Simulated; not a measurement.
# Cu2Te2, r2SCAN: a self-consistent calculation at fixed positions

Program: an electronic-structure code (development build), plane waves with its own PAW datasets. The cell is a known structure type with other elements put in, at an estimated volume. It was generated, and needn't be a real material.

## Input

Lengths are in Å, energies in eV and positions fractional. Keys for the starting density, mixing and convergence are left out.

```yaml
crystal:
  lattice:
    - [4.417514, 0.0, 0.0]
    - [-2.208757, 3.825684, 0.0]
    - [0.0, 0.0, 7.195488]
  atoms:
    - { symbol: Cu, position: [0.3333, 0.6667, 0.0] }
    - { symbol: Cu, position: [0.6666, 0.3333, 0.5] }
    - { symbol: Te, position: [0.3333, 0.6667, 0.37] }
    - { symbol: Te, position: [0.6666, 0.3333, 0.87] }
kpoints:
  mp_grid: { grid: [5, 5, 3], shift: [0.0, 0.0, 0.0] }
magnetization:
  spin_polarized: false
scf:
  occupations: { method: tetrahedron }
  lower_state_search: "off"
hamiltonian:
  pseudopotentials: { kind: paw }
  xc: r2scan
basis:
  ecutwfc: 500
```

## Result

- Free energy: -27251.6472 eV per cell, -6812.9118 eV per atom (its zero depends on the PAW datasets)
- Valence electrons: 70
- k-points at the start of the run: 18
- Spin: not polarised

Electrons near each atom are the smooth valence density's integral over a sphere (radii in Å: Cu 1.40, Te 1.40). The spheres may overlap, only waves up to 11 Å⁻¹ are summed, and the values aren't ionic charges.

| Atom | Electrons |
|---|---|
| Cu 1 | 18.30 |
| Cu 2 | 18.30 |
| Te 3 | 13.99 |
| Te 4 | 13.99 |

Long-wave Fourier components of the smooth valence density, as its integral over the cell times exp(-iG·r), in electrons:

| h k l | d, Å | Re | Im |
|---|---|---|---|
| 0 1 0 | 3.826 | -27.1 | 0.00 |
| 1 0 0 | 3.826 | -27.1 | -0.01 |
| 1 -1 0 | 3.826 | -27.1 | -0.01 |
| 0 0 2 | 3.598 | 29.8 | 21.5 |
| 0 1 1 | 3.378 | 13.0 | 14.2 |
| 0 1 -1 | 3.378 | -13.0 | 14.2 |
| 1 0 1 | 3.378 | -13.0 | -14.2 |
| 1 0 -1 | 3.378 | 13.0 | -14.2 |
| 1 -1 1 | 3.378 | 13.0 | 14.2 |
| 1 -1 -1 | 3.378 | -13.0 | 14.2 |
| 0 1 2 | 2.621 | -13.1 | -8.20 |
| 0 1 -2 | 2.621 | -13.1 | 8.20 |
| 1 0 2 | 2.621 | -13.1 | -8.21 |
| 1 0 -2 | 2.621 | -13.1 | 8.20 |

This state isn't known to be the ground state.
